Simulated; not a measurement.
# P2Pr2, r2SCAN: a self-consistent calculation at fixed positions

Program: an electronic-structure code (development build), plane waves with its own PAW datasets. The cell is strained, with displaced atoms. It was generated, and needn't be a real material.

## Input

Lengths are in Å, energies in eV and positions fractional. Keys for the starting density, mixing and convergence are left out.

```yaml
crystal:
  lattice:
    - [-3.023998, 6.000576, 2.989758]
    - [3.02658, -0.010509, 3.013358]
    - [3.011818, 2.992072, 0.004253]
  atoms:
    - { symbol: P, position: [0.995054, 0.991758, 0.985643] }
    - { symbol: P, position: [0.495748, 0.504914, 0.002356] }
    - { symbol: Pr, position: [0.260183, 0.756605, 0.489024] }
    - { symbol: Pr, position: [0.755642, 0.269575, 0.495108] }
kpoints:
  mp_grid: { grid: [3, 5, 5], shift: [0.5, 0.0, 0.5] }
magnetization:
  spin_polarized: false
scf:
  occupations: { method: methfessel_paxton, width: 0.0122 }
  lower_state_search: standard
hamiltonian:
  pseudopotentials: { kind: paw }
  xc: r2scan
basis:
  ecutwfc: 500
```

## Result

- Free energy: -15419.4658 eV per cell, -3854.8664 eV per atom (its zero depends on the PAW datasets)
- Energy extrapolated to zero smearing: -15419.4658 eV per cell
- Valence electrons: 36
- k-points at the start of the run: 38
- Spin: not polarised

Electrons near each atom are the smooth valence density's integral over a sphere (radii in Å: P 1.39, Pr 1.40). The spheres may overlap, only waves up to 11 Å⁻¹ are summed, and the values aren't ionic charges.

| Atom | Electrons |
|---|---|
| P 1 | 4.51 |
| P 2 | 4.53 |
| Pr 3 | 10.30 |
| Pr 4 | 10.31 |

Long-wave Fourier components of the smooth valence density, as the integral over the cell of the density times exp(-iG·r), in electrons:

| h k l | d, Å | Re | Im |
|---|---|---|---|
| 1 0 0 | 6.938 | -0.30 | 0.03 |
| 0 1 1 | 3.637 | 0.82 | 0.48 |
| 0 1 0 | 3.635 | -0.58 | 0.27 |
| 1 0 1 | 3.616 | -0.09 | 0.29 |
| 1 -1 0 | 3.487 | -8.47 | -0.35 |
| 1 1 1 | 3.471 | -8.44 | 1.50 |
| 2 0 0 | 3.469 | -8.40 | 1.64 |
| 0 0 1 | 3.464 | -8.44 | -0.48 |
| 1 -1 -1 | 3.018 | 14.8 | -0.26 |
| 1 1 0 | 3.005 | 14.7 | -1.29 |
| 2 0 1 | 2.999 | 14.7 | -0.18 |
| 2 -1 0 | 2.770 | 0.70 | -0.12 |
| 1 0 -1 | 2.756 | 0.32 | -0.18 |
| 2 1 1 | 2.753 | -0.35 | 0.34 |

This state isn't known to be the ground state. Spin polarisation was switched off, and a magnetic state may lie much lower.
